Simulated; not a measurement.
# Na, PBE: a self-consistent calculation at fixed positions

Program: an electronic-structure code (development build), plane waves with its own PAW datasets. The cell is a known structure type with other elements put in, then strained and with its atoms displaced. It was generated, and needn't be a real material.

## Input

Lengths are in Å, energies in eV and positions fractional. Keys for the starting density, mixing and convergence are left out.

```yaml
crystal:
  lattice:
    - [-0.001189, 2.289048, 2.305281]
    - [2.319035, -0.006272, 2.310365]
    - [2.316828, 2.291924, -0.004064]
  atoms:
    - { symbol: Na, position: [0.955825, 0.008508, 0.012468] }
kpoints:
  mp_grid: { grid: [7, 7, 7], shift: [0.0, 0.5, 0.0] }
magnetization:
  spin_polarized: false
scf:
  occupations: { method: fermi_dirac, width: 0.1266 }
  lower_state_search: "off"
hamiltonian:
  pseudopotentials: { kind: paw }
  xc: pbe
basis:
  ecutwfc: 420
```

## Result

- Free energy: -1486.2378 eV per cell, -1486.2378 eV per atom (its zero depends on the PAW datasets)
- Energy extrapolated to zero smearing: -1486.2289 eV per cell
- Valence electrons: 9
- k-points at the start of the run: 172
- Spin: not polarised

Electrons near each atom are the smooth valence density's integral over a sphere (radii in Å: Na 1.40). The spheres may overlap, only waves up to 11 Å⁻¹ are summed, and the values aren't ionic charges.

| Atom | Electrons |
|---|---|
| Na 1 | 8.35 |

Long-wave Fourier components of the smooth valence density, as its integral over the cell times exp(-iG·r), in electrons:

| h k l | d, Å | Re | Im |
|---|---|---|---|
| 0 1 0 | 2.669 | 6.28 | -0.34 |
| 0 0 1 | 2.666 | 6.27 | -0.49 |
| 1 0 0 | 2.662 | 6.05 | 1.72 |
| 1 1 1 | 2.660 | 6.21 | 0.91 |
| 0 1 1 | 2.318 | 5.82 | -0.77 |
| 1 1 0 | 2.310 | 5.71 | 1.30 |
| 1 0 1 | 2.294 | 5.72 | 1.15 |
| 1 2 1 | 1.637 | 4.41 | 0.41 |
| 1 0 -1 | 1.636 | 4.15 | 1.54 |
| 1 -1 0 | 1.632 | 4.18 | 1.44 |
| 0 1 -1 | 1.631 | 4.41 | 0.11 |
| 1 1 2 | 1.629 | 4.40 | 0.30 |
| 2 1 1 | 1.624 | 4.01 | 1.81 |
| 0 2 1 | 1.397 | 3.54 | -0.67 |

This state isn't known to be the ground state.
